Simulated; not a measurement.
# TlY, r2SCAN: a self-consistent calculation at fixed positions

Program: an electronic-structure code (development build), plane waves with its own PAW datasets. The cell is a known structure type with other elements put in, then strained and with its atoms displaced. It was generated, and needn't be a real material.

## Input

Lengths are in Å, energies in eV and positions fractional. Keys for the starting density, mixing and convergence are left out.

```yaml
crystal:
  lattice:
    - [3.751509, 0.044114, 0.064436]
    - [0.044114, 3.596318, -0.024307]
    - [0.064436, -0.024307, 3.856986]
  atoms:
    - { symbol: Tl, position: [0.489219, 0.552731, 0.529827] }
    - { symbol: "Y", position: [0.967735, 0.974575, 0.047853] }
kpoints:
  mp_grid: { grid: [5, 5, 5], shift: [0.5, 0.0, 0.0] }
magnetization:
  spin_polarized: false
scf:
  occupations: { method: fermi_dirac }
  lower_state_search: "off"
hamiltonian:
  pseudopotentials: { kind: paw }
  xc: r2scan
basis:
  ecutwfc: 500
```

## Result

- Free energy: -15319.1200 eV per cell, -7659.5600 eV per atom (its zero depends on the PAW datasets)
- Energy extrapolated to zero smearing: -15319.1014 eV per cell
- Valence electrons: 24
- k-points at the start of the run: 63
- Spin: not polarised

Electrons near each atom are the smooth valence density's integral over a sphere (radii in Å: Tl 1.40, Y 1.40). The spheres may overlap, only waves up to 11 Å⁻¹ are summed, and the values aren't ionic charges.

| Atom | Electrons |
|---|---|
| Tl 1 | 11.49 |
| Y 2 | 8.86 |

Long-wave Fourier components of the smooth valence density, as its integral over the cell times exp(-iG·r), in electrons:

| h k l | d, Å | Re | Im |
|---|---|---|---|
| 0 0 1 | 3.855 | -2.19 | -0.36 |
| 1 0 0 | 3.749 | -2.15 | 0.74 |
| 0 1 0 | 3.595 | -1.66 | 3.72 |
| 1 0 1 | 2.735 | 10.8 | -1.19 |
| 0 1 -1 | 2.647 | 9.85 | 1.11 |
| 1 0 -1 | 2.643 | 9.59 | 3.63 |
| 1 1 0 | 2.627 | 9.78 | 0.01 |
| 0 1 1 | 2.611 | 9.37 | -3.50 |
| 1 -1 0 | 2.564 | 9.47 | 2.39 |
| 1 1 1 | 2.185 | -0.54 | 2.13 |
| 1 -1 1 | 2.168 | -0.97 | -1.77 |
| 1 1 -1 | 2.157 | -1.62 | 2.39 |
| 1 -1 -1 | 2.103 | -0.40 | -1.19 |
| 0 0 2 | 1.927 | 5.46 | -2.79 |

This state isn't known to be the ground state.
